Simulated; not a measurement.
# Pt2Zr4O8, r2SCAN: a self-consistent calculation at fixed positions

Program: an electronic-structure code (development build), plane waves with its own PAW datasets. The cell is a known structure type with other elements put in, at an estimated volume. It was generated, and needn't be a real material.

## Input

Lengths are in Å, energies in eV and positions fractional. Keys for the starting density, mixing and convergence are left out.

```yaml
crystal:
  lattice:
    - [5.154836, 0.0, 0.0]
    - [0.0, 8.632052, 0.0]
    - [0.0, 0.0, 2.983123]
  atoms:
    - { symbol: Pt, position: [0.0, 0.0, 0.0] }
    - { symbol: Pt, position: [0.5, 0.5, 0.0] }
    - { symbol: Zr, position: [0.073, 0.3175, 0.5] }
    - { symbol: Zr, position: [0.927, 0.6825, 0.5] }
    - { symbol: Zr, position: [0.573, 0.1825, 0.5] }
    - { symbol: Zr, position: [0.427, 0.8175, 0.5] }
    - { symbol: O, position: [0.2379, 0.0492, 0.5] }
    - { symbol: O, position: [0.7621, 0.9508, 0.5] }
    - { symbol: O, position: [0.7379, 0.4508, 0.5] }
    - { symbol: O, position: [0.2621, 0.5492, 0.5] }
    - { symbol: O, position: [0.3611, 0.3009, 0.0] }
    - { symbol: O, position: [0.6389, 0.6991, 0.0] }
    - { symbol: O, position: [0.8611, 0.1991, 0.0] }
    - { symbol: O, position: [0.1389, 0.8009, 0.0] }
kpoints:
  mp_grid: { grid: [4, 2, 6], shift: [0.0, 0.5, 0.0] }
magnetization:
  spin_polarized: false
scf:
  occupations: { method: fermi_dirac, width: 0.0105 }
  lower_state_search: "off"
hamiltonian:
  pseudopotentials: { kind: paw }
  xc: r2scan
basis:
  ecutwfc: 500
```

## Result

- Free energy: -46398.5641 eV per cell, -3314.1832 eV per atom (its zero depends on the PAW datasets)
- Energy extrapolated to zero smearing: -46398.5632 eV per cell
- Valence electrons: 132
- k-points at the start of the run: 12
- Spin: not polarised

Electrons near each atom are the smooth valence density's integral over a sphere (radii in Å: Pt 1.40, Zr 1.40, O 0.95). The spheres may overlap, only waves up to 11 Å⁻¹ are summed, and the values aren't ionic charges.

| Atom | Electrons |
|---|---|
| Pt 1 | 18.48 |
| Pt 2 | 18.48 |
| Zr 3 | 10.84 |
| Zr 4 | 10.84 |
| Zr 5 | 10.84 |
| Zr 6 | 10.84 |
| O 7 | 5.94 |
| O 8 | 5.94 |
| O 9 | 5.94 |
| O 10 | 5.94 |
| O 11 | 6.07 |
| O 12 | 6.07 |
| O 13 | 6.07 |
| O 14 | 6.07 |

Long-wave Fourier components of the smooth valence density, as its integral over the cell times exp(-iG·r), in electrons:

| h k l | d, Å | Re | Im |
|---|---|---|---|
| 1 1 0 | 4.426 | 21.1 | 0.00 |
| 1 -1 0 | 4.426 | 21.1 | 0.00 |
| 0 2 0 | 4.316 | 6.15 | 0.00 |
| 1 2 0 | 3.309 | 6.47 | 0.00 |
| 1 -2 0 | 3.309 | -6.47 | 0.00 |
| 0 0 1 | 2.983 | -1.86 | 0.00 |
| 2 0 0 | 2.577 | 11.9 | 0.00 |
| 1 3 0 | 2.512 | 27.0 | 0.00 |
| 1 -3 0 | 2.512 | 27.0 | 0.00 |
| 1 1 1 | 2.474 | 26.4 | 0.00 |
| 1 1 -1 | 2.474 | 26.4 | 0.00 |
| 1 -1 1 | 2.474 | 26.4 | 0.00 |
| 1 -1 -1 | 2.474 | 26.4 | 0.00 |
| 2 1 0 | 2.470 | 0.39 | 0.00 |

This state isn't known to be the ground state.
